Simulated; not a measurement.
# Si3La2, a composed functional: a self-consistent calculation at fixed positions

Program: an electronic-structure code (development build), plane waves with its own PAW datasets. The cell is a crystal's, with a point defect. It was generated, and needn't be a real material.

## Input

Lengths are in Å, energies in eV and positions fractional. Keys for the starting density, mixing and convergence are left out.

```yaml
crystal:
  lattice:
    - [-0.138518, 4.460308, -0.145353]
    - [4.304827, -0.138518, -0.031356]
    - [2.133511, 2.394322, -6.979643]
  atoms:
    - { symbol: Si, position: [0.411363, 0.421177, 0.164549] }
    - { symbol: Si, position: [0.160776, 0.673053, 0.659108] }
    - { symbol: Si, position: [0.321697, 0.829999, 0.339135] }
    - { symbol: La, position: [0.00604, 0.004411, 0.996846] }
    - { symbol: La, position: [0.756259, 0.24186, 0.505006] }
kpoints:
  mp_grid: { grid: [4, 5, 3], shift: [0.5, 0.0, 0.5] }
magnetization:
  spin_polarized: false
scf:
  occupations: { method: fermi_dirac }
  lower_state_search: "off"
hamiltonian:
  pseudopotentials: { kind: paw }
  xc:
    exchange: { pbe: { weight: 1.0, kappa: 0.453, mu: 0.1724 } }
    correlation: { pbe: { weight: 1.0, beta: 0.0611 } }
basis:
  ecutwfc: 420
```

## Result

- Free energy: -14271.8088 eV per cell, -2854.3618 eV per atom (its zero depends on the PAW datasets)
- Energy extrapolated to zero smearing: -14271.7538 eV per cell
- Valence electrons: 34
- k-points at the start of the run: 30
- Spin: not polarised

Electrons near each atom are the smooth valence density's integral over a sphere (radii in Å: Si 1.40, La 1.40). The spheres may overlap, only waves up to 11 Å⁻¹ are summed, and the values aren't ionic charges.

| Atom | Electrons |
|---|---|
| Si 1 | 3.26 |
| Si 2 | 3.35 |
| Si 3 | 3.53 |
| La 4 | 8.17 |
| La 5 | 8.19 |

Long-wave Fourier components of the smooth valence density, as its integral over the cell times exp(-iG·r), in electrons:

| h k l | d, Å | Re | Im |
|---|---|---|---|
| 0 0 1 | 6.879 | -1.82 | -2.28 |
| 1 0 1 | 4.316 | 3.83 | -1.59 |
| 1 0 0 | 4.150 | 4.94 | 1.14 |
| 0 1 1 | 4.123 | 4.04 | 3.47 |
| 0 1 0 | 4.082 | 4.43 | -3.53 |
| 0 0 2 | 3.440 | 7.77 | -1.56 |
| 1 0 2 | 3.305 | 4.93 | 5.81 |
| 1 -1 0 | 3.194 | -1.20 | 0.30 |
| 0 1 2 | 3.164 | 4.28 | -2.97 |
| 0 1 -1 | 3.109 | 3.78 | 2.73 |
| 1 0 -1 | 3.090 | 4.04 | -5.36 |
| 1 1 1 | 2.996 | -0.92 | -0.16 |
| 1 -1 1 | 2.936 | 9.35 | -1.10 |
| 1 -1 -1 | 2.859 | 8.71 | 0.47 |

This state isn't known to be the ground state.
